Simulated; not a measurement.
# Pb4O2F2Cl2, r2SCANh: a self-consistent calculation at fixed positions

Program: an electronic-structure code (development build), plane waves with its own PAW datasets. The cell is strained, with displaced atoms. It was generated, and needn't be a real material.

## Input

Lengths are in Å, energies in eV and positions fractional. Keys for the starting density, mixing and convergence are left out.

```yaml
crystal:
  lattice:
    - [-5.657449, 0.00676, -0.031855]
    - [0.00676, -5.686082, -0.00356]
    - [0.031538, 2.846943, 6.170714]
  atoms:
    - { symbol: Pb, position: [0.79234, 0.891475, 0.281149] }
    - { symbol: Pb, position: [0.202269, 0.42214, 0.284908] }
    - { symbol: Pb, position: [0.787247, 0.600184, 0.728999] }
    - { symbol: Pb, position: [0.237349, 0.113727, 0.695026] }
    - { symbol: O, position: [0.997214, 0.236705, 0.500844] }
    - { symbol: O, position: [0.006683, 0.730725, 0.493142] }
    - { symbol: F, position: [0.512535, 0.257294, 0.510192] }
    - { symbol: F, position: [0.497128, 0.744882, 0.497538] }
    - { symbol: Cl, position: [0.745526, 0.224401, 0.006501] }
    - { symbol: Cl, position: [0.214847, 0.769139, 0.007291] }
kpoints:
  mp_grid: { grid: [2, 2, 2], shift: [0, 0, 0] }
magnetization:
  spin_polarized: false
scf:
  occupations: { method: fermi_dirac }
hamiltonian:
  pseudopotentials: { kind: paw }
  xc: r2scanh
basis:
  ecutwfc: 500
```

## Result

The hybrid ran on the mesh above. Its free energy and density were then corrected to a 3×4×3 mesh, by adding the change that an r2SCAN run showed between the two meshes.

- Free energy: -52608.0829 eV per cell, -5260.8083 eV per atom (its zero depends on the PAW datasets)
- Valence electrons: 96
- k-points at the start of the run: 8
- Spin: not polarised

Electrons near each atom are the smooth valence density's integral over a sphere (radii in Å: Pb 1.40, O 0.95, F 0.96, Cl 1.28). The spheres may overlap, only waves up to 11 Å⁻¹ are summed, and the values aren't ionic charges.

| Atom | Electrons |
|---|---|
| Pb 1 | 11.89 |
| Pb 2 | 11.97 |
| Pb 3 | 11.82 |
| Pb 4 | 11.89 |
| O 5 | 5.72 |
| O 6 | 5.74 |
| F 7 | 6.73 |
| F 8 | 6.73 |
| Cl 9 | 6.21 |
| Cl 10 | 6.22 |

Long-wave Fourier components of the smooth valence density, as its integral over the cell times exp(-iG·r), in electrons:

| h k l | d, Å | Re | Im |
|---|---|---|---|
| 0 0 1 | 6.169 | -22.8 | -0.73 |
| 1 0 0 | 5.657 | 8.91 | 0.25 |
| 0 1 -1 | 5.167 | -1.74 | 1.25 |
| 0 1 0 | 5.162 | -0.84 | 0.97 |
| 1 0 -1 | 4.193 | 1.31 | 4.95 |
| 1 0 1 | 4.146 | 0.98 | -0.77 |
| 1 -1 0 | 3.826 | 9.79 | -1.42 |
| 1 1 -1 | 3.820 | -14.4 | 3.95 |
| 1 -1 1 | 3.810 | 15.8 | 0.28 |
| 1 1 0 | 3.800 | -12.3 | 2.79 |
| 0 1 -2 | 3.334 | 6.60 | 1.26 |
| 0 1 1 | 3.330 | 3.16 | 1.13 |
| 0 0 2 | 3.084 | 0.28 | -1.57 |
| 1 -1 -1 | 2.883 | -31.7 | -1.27 |

This state isn't known to be the ground state.
